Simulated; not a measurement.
# Pd2Ga2B2, r2SCAN0: a self-consistent calculation at fixed positions

Program: an electronic-structure code (development build), plane waves with its own PAW datasets. The cell is a known structure type with other elements put in, at an estimated volume. It was generated, and needn't be a real material.

## Input

Lengths are in Å, energies in eV and positions fractional. Keys for the starting density, mixing and convergence are left out.

```yaml
crystal:
  lattice:
    - [3.004724, 0.0, 0.0]
    - [0.0, 3.004724, 0.0]
    - [0.0, 0.0, 7.576248]
  atoms:
    - { symbol: Pd, position: [0.75, 0.75, 0.73063] }
    - { symbol: Pd, position: [0.25, 0.25, 0.26937] }
    - { symbol: Ga, position: [0.25, 0.25, 0.9146] }
    - { symbol: Ga, position: [0.75, 0.75, 0.0854] }
    - { symbol: B, position: [0.75, 0.75, 0.4152] }
    - { symbol: B, position: [0.25, 0.25, 0.5848] }
kpoints:
  mp_grid: { grid: [4, 4, 2], shift: [0, 0, 0] }
magnetization:
  spin_polarized: false
scf:
  occupations: { method: fermi_dirac }
hamiltonian:
  pseudopotentials: { kind: paw }
  xc: r2scan0
basis:
  ecutwfc: 500
```

## Result

The hybrid ran on the mesh above. Its free energy and density were then corrected to a 6×6×3 mesh, by adding the change that an r2SCAN run showed between the two meshes.

- Free energy: -21857.6960 eV per cell, -3642.9493 eV per atom (its zero depends on the PAW datasets)
- Valence electrons: 68
- k-points at the start of the run: 12
- Spin: not polarised

Electrons near each atom are the smooth valence density's integral over a sphere (radii in Å: Pd 1.40, Ga 1.40, B 1.15). The spheres may overlap, only waves up to 11 Å⁻¹ are summed, and the values aren't ionic charges.

| Atom | Electrons |
|---|---|
| Pd 1 | 17.83 |
| Pd 2 | 17.83 |
| Ga 3 | 12.70 |
| Ga 4 | 12.70 |
| B 5 | 2.40 |
| B 6 | 2.40 |

Long-wave Fourier components of the smooth valence density, as its integral over the cell times exp(-iG·r), in electrons:

| h k l | d, Å | Re | Im |
|---|---|---|---|
| 0 0 1 | 7.576 | 12.2 | 0.00 |
| 0 0 2 | 3.788 | -14.9 | 0.00 |
| 0 1 1 | 2.793 | -11.8 | 0.00 |
| 0 1 -1 | 2.793 | 11.8 | 0.00 |
| 1 0 1 | 2.793 | -11.8 | 0.00 |
| 1 0 -1 | 2.793 | 11.8 | 0.00 |
| 0 0 3 | 2.525 | 6.50 | 0.00 |
| 0 1 2 | 2.354 | 16.9 | 0.00 |
| 0 1 -2 | 2.354 | -16.9 | 0.00 |
| 1 0 2 | 2.354 | 16.9 | 0.00 |
| 1 0 -2 | 2.354 | -16.9 | 0.00 |
| 1 1 0 | 2.125 | -31.6 | 0.00 |
| 1 -1 0 | 2.125 | 31.6 | 0.00 |
| 1 1 1 | 2.046 | -9.61 | 0.00 |

This state isn't known to be the ground state.
